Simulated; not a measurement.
# Au3CsO10Sr2, a composed functional: a self-consistent calculation at fixed positions

Program: an electronic-structure code (development build), plane waves with its own PAW datasets. The cell is a known structure type with other elements put in, at an estimated volume. It was generated, and needn't be a real material.

## Input

Lengths are in Å, energies in eV and positions fractional. Keys for the starting density, mixing and convergence are left out.

```yaml
crystal:
  lattice:
    - [4.000306, 0.0, 0.0]
    - [0.0, 4.000306, 0.0]
    - [0.0, 0.0, 15.779286]
  atoms:
    - { symbol: Au, position: [0.0, 0.0, 0.2839] }
    - { symbol: Au, position: [0.0, 0.0, 0.7161] }
    - { symbol: Cs, position: [0.5, 0.5, 0.5] }
    - { symbol: Au, position: [0.0, 0.0, 0.0] }
    - { symbol: O, position: [0.0, 0.0, 0.128] }
    - { symbol: O, position: [0.0, 0.0, 0.872] }
    - { symbol: O, position: [0.0, 0.5, 0.0] }
    - { symbol: O, position: [0.5, 0.0, 0.0] }
    - { symbol: Sr, position: [0.5, 0.5, 0.1445] }
    - { symbol: Sr, position: [0.5, 0.5, 0.8555] }
    - { symbol: O, position: [0.0, 0.0, 0.39] }
    - { symbol: O, position: [0.0, 0.0, 0.61] }
    - { symbol: O, position: [0.0, 0.5, 0.258] }
    - { symbol: O, position: [0.5, 0.0, 0.258] }
    - { symbol: O, position: [0.0, 0.5, 0.742] }
    - { symbol: O, position: [0.5, 0.0, 0.742] }
kpoints:
  mp_grid: { grid: [5, 5, 2], shift: [0.0, 0.0, 0.5] }
magnetization:
  spin_polarized: false
scf:
  occupations: { method: gaussian, width: 0.0538 }
  lower_state_search: "off"
hamiltonian:
  pseudopotentials: { kind: paw }
  xc: { exchange: r2scan, correlation: pbesol }
basis:
  ecutwfc: 500
```

## Result

- Free energy: -58035.4344 eV per cell, -3627.2146 eV per atom (its zero depends on the PAW datasets)
- Energy extrapolated to zero smearing: -58035.4206 eV per cell
- Valence electrons: 146
- k-points at the start of the run: 6
- Spin: not polarised

Electrons near each atom are the smooth valence density's integral over a sphere (radii in Å: Au 1.40, Cs 1.40, O 0.95, Sr 1.40). The spheres may overlap, only waves up to 11 Å⁻¹ are summed, and the values aren't ionic charges.

| Atom | Electrons |
|---|---|
| Au 1 | 18.64 |
| Au 2 | 18.64 |
| Cs 3 | 6.68 |
| Au 4 | 18.35 |
| O 5 | 5.63 |
| O 6 | 5.63 |
| O 7 | 5.69 |
| O 8 | 5.69 |
| Sr 9 | 7.97 |
| Sr 10 | 7.97 |
| O 11 | 5.84 |
| O 12 | 5.84 |
| O 13 | 5.64 |
| O 14 | 5.64 |
| O 15 | 5.64 |
| O 16 | 5.64 |

Long-wave Fourier components of the smooth valence density, as its integral over the cell times exp(-iG·r), in electrons:

| h k l | d, Å | Re | Im |
|---|---|---|---|
| 0 0 1 | 15.779 | 23.9 | 0.00 |
| 0 0 2 | 7.890 | -20.8 | 0.00 |
| 0 0 3 | 5.260 | 26.5 | 0.00 |
| 0 1 0 | 4.000 | 45.4 | 0.00 |
| 1 0 0 | 4.000 | 45.4 | 0.00 |
| 0 0 4 | 3.945 | 36.2 | 0.00 |
| 0 1 1 | 3.878 | 4.29 | 0.00 |
| 0 1 -1 | 3.878 | 4.29 | 0.00 |
| 1 0 1 | 3.878 | 4.29 | 0.00 |
| 1 0 -1 | 3.878 | 4.29 | 0.00 |
| 0 1 2 | 3.568 | -10.3 | 0.00 |
| 0 1 -2 | 3.568 | -10.3 | 0.00 |
| 1 0 2 | 3.568 | -10.3 | 0.00 |
| 1 0 -2 | 3.568 | -10.3 | 0.00 |

This state isn't known to be the ground state.
